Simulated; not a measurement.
# Zn4, a composed functional: a self-consistent calculation at fixed positions

Program: an electronic-structure code (development build), plane waves with its own PAW datasets. The cell is a slab in vacuum. It was generated, and needn't be a real material.

## Input

Lengths are in Å, energies in eV and positions fractional. Keys for the starting density, mixing and convergence are left out.

```yaml
crystal:
  lattice:
    - [2.680041, 0.0, 0.0]
    - [0.007588, -4.903323, 0.0]
    - [0.0, 0.0, 16.463697]
  atoms:
    - { symbol: Zn, position: [0.315477, 0.226584, 0.039192] }
    - { symbol: Zn, position: [0.768652, 0.279584, 0.152989] }
    - { symbol: Zn, position: [0.218739, 0.732111, 0.121515] }
    - { symbol: Zn, position: [0.85122, 0.742455, 0.278201] }
kpoints:
  mp_grid: { grid: [7, 4, 1], shift: [0.0, 0.0, 0.0] }
magnetization:
  spin_polarized: false
scf:
  occupations: { method: fermi_dirac }
  lower_state_search: "off"
hamiltonian:
  pseudopotentials: { kind: paw }
  xc: { exchange: rpbe, correlation: lyp }
basis:
  ecutwfc: 420
```

## Result

- Free energy: -13297.5893 eV per cell, -3324.3973 eV per atom (its zero depends on the PAW datasets)
- Energy extrapolated to zero smearing: -13297.5551 eV per cell
- Valence electrons: 48
- k-points at the start of the run: 15
- Spin: not polarised

Electrons near each atom are the smooth valence density's integral over a sphere (radii in Å: Zn 1.40). The spheres may overlap, only waves up to 11 Å⁻¹ are summed, and the values aren't ionic charges.

| Atom | Electrons |
|---|---|
| Zn 1 | 11.31 |
| Zn 2 | 11.44 |
| Zn 3 | 11.20 |
| Zn 4 | 11.00 |

Long-wave Fourier components of the smooth valence density, as its integral over the cell times exp(-iG·r), in electrons:

| h k l | d, Å | Re | Im |
|---|---|---|---|
| 0 0 1 | 16.464 | 24.7 | -32.4 |
| 0 0 2 | 8.232 | -4.03 | -23.4 |
| 0 0 3 | 5.488 | -4.06 | -8.70 |
| 0 1 0 | 4.903 | -2.04 | 0.21 |
| 0 1 1 | 4.699 | 5.95 | -7.52 |
| 0 1 -1 | 4.699 | -6.70 | -12.4 |
| 0 1 2 | 4.213 | -5.06 | -12.0 |
| 0 1 -2 | 4.213 | 9.63 | -16.0 |
| 0 0 4 | 4.116 | -4.42 | -9.01 |
| 0 1 3 | 3.656 | -6.50 | 0.60 |
| 0 1 -3 | 3.656 | 12.8 | 0.75 |
| 0 0 5 | 3.293 | -10.1 | 0.39 |
| 0 1 4 | 3.152 | 7.27 | -1.93 |
| 0 1 -4 | 3.152 | -2.10 | 1.58 |

This state isn't known to be the ground state.
